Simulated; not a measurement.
# NiFe2, r2SCAN: a self-consistent calculation at fixed positions

Program: an electronic-structure code (development build), plane waves with its own PAW datasets. The cell is a known structure type with other elements put in, at an estimated volume. It was generated, and needn't be a real material.

## Input

Lengths are in Å, energies in eV and positions fractional. Keys for the starting density, mixing and convergence are left out.

```yaml
crystal:
  lattice:
    - [1.50622598, 2.60885798, 0.0]
    - [-1.50622598, 2.60885798, 0.0]
    - [0.0, 0.0, 3.90717304]
  atoms:
    - { symbol: Ni, position: [0.0, 0.0, 0.0] }
    - { symbol: Fe, position: [0.33333, 0.33334, 0.25] }
    - { symbol: Fe, position: [0.66667, 0.66666, 0.75] }
kpoints:
  mp_grid: { grid: [7, 7, 5], shift: [0.0, 0.0, 0.5] }
magnetization:
  spin_polarized: false
scf:
  occupations: { method: fermi_dirac, width: 0.0119 }
  lower_state_search: "off"
hamiltonian:
  pseudopotentials: { kind: paw }
  xc: r2scan
basis:
  ecutwfc: 500
```

## Result

- Free energy: -14809.4317 eV per cell, -4936.4772 eV per atom (its zero depends on the PAW datasets)
- Energy extrapolated to zero smearing: -14809.4300 eV per cell
- Valence electrons: 50
- k-points at the start of the run: 32
- Spin: not polarised

Electrons near each atom are the smooth valence density's integral over a sphere (radii in Å: Ni 1.38, Fe 1.40). The spheres may overlap, only waves up to 11 Å⁻¹ are summed, and the values aren't ionic charges.

| Atom | Electrons |
|---|---|
| Ni 1 | 20.17 |
| Fe 2 | 16.98 |
| Fe 3 | 16.98 |

Long-wave Fourier components of the smooth valence density, as its integral over the cell times exp(-iG·r), in electrons:

| h k l | d, Å | Re | Im |
|---|---|---|---|
| 0 0 1 | 3.907 | 15.1 | 0.00 |
| 0 1 0 | 2.609 | 2.14 | 0.00 |
| 1 0 0 | 2.609 | 2.14 | 0.00 |
| 1 1 0 | 2.609 | 2.14 | 0.00 |
| 0 1 1 | 2.170 | -4.60 | 0.00 |
| 0 1 -1 | 2.170 | 26.8 | 0.00 |
| 1 0 1 | 2.170 | -4.60 | 0.00 |
| 1 0 -1 | 2.170 | 26.8 | 0.00 |
| 1 1 1 | 2.170 | 26.8 | 0.00 |
| 1 1 -1 | 2.170 | -4.60 | 0.00 |
| 0 0 2 | 1.954 | -6.14 | 0.00 |
| 0 1 2 | 1.564 | 14.4 | 0.00 |
| 0 1 -2 | 1.564 | 14.5 | 0.00 |
| 1 0 2 | 1.564 | 14.4 | 0.00 |

This state isn't known to be the ground state.
